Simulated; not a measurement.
# F6TlY3, a composed functional: a self-consistent calculation at fixed positions

Program: an electronic-structure code (development build), plane waves with its own PAW datasets. The cell is a known structure type with other elements put in, then strained and with its atoms displaced. It was generated, and needn't be a real material.

## Input

Lengths are in Å, energies in eV and positions fractional. Keys for the starting density, mixing and convergence are left out.

```yaml
crystal:
  lattice:
    - [0.019806, 6.404835, -0.016503]
    - [6.426088, 0.019806, -0.031266]
    - [3.245142, 3.224035, -4.554458]
  atoms:
    - { symbol: F, position: [0.979863, 0.298577, 0.019127] }
    - { symbol: F, position: [0.310546, 0.041229, 0.974824] }
    - { symbol: F, position: [0.004497, 0.712175, 0.996826] }
    - { symbol: F, position: [0.711461, 0.95002, 0.019971] }
    - { symbol: Tl, position: [0.011082, 0.020614, 0.982302] }
    - { symbol: F, position: [0.230437, 0.194247, 0.601468] }
    - { symbol: F, position: [0.782639, 0.777016, 0.416048] }
    - { symbol: "Y", position: [0.545117, 0.53127, 0.951554] }
    - { symbol: "Y", position: [0.753297, 0.250879, 0.478248] }
    - { symbol: "Y", position: [0.230724, 0.761227, 0.488049] }
kpoints:
  mp_grid: { grid: [2, 2, 2], shift: [0, 0, 0] }
magnetization:
  spin_polarized: false
scf:
  occupations: { method: fermi_dirac }
hamiltonian:
  pseudopotentials: { kind: paw }
  xc:
    exchange: hjs_pbesol
    correlation: pbesol
    exx: { coeff: 0.306, omega: 0.216 }
basis:
  ecutwfc: 420
```

## Result

The hybrid ran on the mesh above. Its free energy and density were then corrected to a 4×4×4 mesh, by adding the change that a PBEsol run showed between the two meshes.

- Free energy: -27608.7764 eV per cell, -2760.8776 eV per atom (its zero depends on the PAW datasets)
- Valence electrons: 88
- k-points at the start of the run: 8
- Spin: not polarised

Electrons near each atom are the smooth valence density's integral over a sphere (radii in Å: F 0.96, Tl 1.40, Y 1.40). The spheres may overlap, only waves up to 11 Å⁻¹ are summed, and the values aren't ionic charges.

| Atom | Electrons |
|---|---|
| F 1 | 6.84 |
| F 2 | 6.84 |
| F 3 | 6.82 |
| F 4 | 6.87 |
| Tl 5 | 13.23 |
| F 6 | 6.94 |
| F 7 | 6.80 |
| Y 8 | 8.66 |
| Y 9 | 8.58 |
| Y 10 | 8.58 |

Long-wave Fourier components of the smooth valence density, as its integral over the cell times exp(-iG·r), in electrons:

| h k l | d, Å | Re | Im |
|---|---|---|---|
| 0 1 1 | 5.266 | 13.7 | -0.03 |
| 1 0 1 | 5.243 | 17.3 | -0.20 |
| 0 1 0 | 5.218 | 15.1 | 1.06 |
| 1 0 0 | 5.217 | 14.8 | 2.51 |
| 1 1 1 | 4.550 | 5.87 | -3.64 |
| 0 0 1 | 4.530 | 16.1 | 1.88 |
| 1 -1 0 | 4.522 | 10.1 | -3.32 |
| 1 1 2 | 3.228 | 8.32 | 4.33 |
| 0 2 1 | 3.213 | 35.9 | 1.96 |
| 1 -1 -1 | 3.206 | 6.90 | -2.36 |
| 2 0 1 | 3.202 | 35.3 | 0.78 |
| 1 -1 1 | 3.195 | 12.9 | 6.00 |
| 1 1 0 | 3.194 | 4.05 | -4.10 |
| 1 2 2 | 2.752 | -7.44 | 0.79 |

This state isn't known to be the ground state.
